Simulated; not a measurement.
# Rh2Ba2Sb2, PBE with spin-orbit coupling: a self-consistent calculation at fixed positions

Program: an electronic-structure code (development build), plane waves with its own PAW datasets. The cell is a known structure type with other elements put in, at an estimated volume. It was generated, and needn't be a real material.

## Input

Lengths are in Å, energies in eV and positions fractional. Keys for the starting density, mixing and convergence are left out.

```yaml
crystal:
  lattice:
    - [4.823564, 0.0, 0.0]
    - [0.0, 4.823564, 0.0]
    - [0.0, 0.0, 8.233324]
  atoms:
    - { symbol: Rh, position: [0.0, 0.0, 0.0] }
    - { symbol: Rh, position: [0.5, 0.5, 0.0] }
    - { symbol: Ba, position: [0.5, 0.0, 0.661] }
    - { symbol: Ba, position: [0.0, 0.5, 0.339] }
    - { symbol: Sb, position: [0.5, 0.0, 0.205] }
    - { symbol: Sb, position: [0.0, 0.5, 0.795] }
kpoints:
  mp_grid: { grid: [4, 4, 3], shift: [0.0, 0.0, 0.5] }
magnetization:
  noncollinear: true
  spin_orbit: true
scf:
  occupations: { method: fermi_dirac, width: 0.0248 }
hamiltonian:
  pseudopotentials: { kind: paw_fr }
  xc: pbe
basis:
  ecutwfc: 420
```

## Result

- Free energy: -37694.5142 eV per cell, -6282.4190 eV per atom (its zero depends on the PAW datasets)
- Energy extrapolated to zero smearing: -37694.5028 eV per cell
- Valence electrons: 84
- k-points at the start of the run: 12
- Spin: spinor wavefunctions, with every site's spin moment under 0.01 μB

Electrons near each atom are the smooth valence density's integral over a sphere (radii in Å: Rh 1.40, Ba 1.40, Sb 1.40). The spheres may overlap, only waves up to 11 Å⁻¹ are summed, and the values aren't ionic charges.

| Atom | Electrons |
|---|---|
| Rh 1 | 15.87 |
| Rh 2 | 15.87 |
| Ba 3 | 7.36 |
| Ba 4 | 7.36 |
| Sb 5 | 13.05 |
| Sb 6 | 13.05 |

Long-wave Fourier components of the smooth valence density, as its integral over the cell times exp(-iG·r), in electrons:

| h k l | d, Å | Re | Im |
|---|---|---|---|
| 0 0 1 | 8.233 | 30.8 | 0.00 |
| 0 1 1 | 4.162 | 0.00 | -12.2 |
| 0 1 -1 | 4.162 | 0.00 | 12.2 |
| 1 0 1 | 4.162 | 0.00 | 12.2 |
| 1 0 -1 | 4.162 | 0.00 | -12.2 |
| 0 0 2 | 4.117 | 2.72 | 0.00 |
| 1 1 0 | 3.411 | -4.40 | 0.00 |
| 1 -1 0 | 3.411 | -4.40 | 0.00 |
| 1 1 1 | 3.151 | 21.2 | 0.00 |
| 1 1 -1 | 3.151 | 21.2 | 0.00 |
| 1 -1 1 | 3.151 | 21.2 | 0.00 |
| 1 -1 -1 | 3.151 | 21.2 | 0.00 |
| 0 1 2 | 3.131 | 0.00 | -16.3 |
| 0 1 -2 | 3.131 | 0.00 | 16.3 |

This state isn't known to be the ground state.
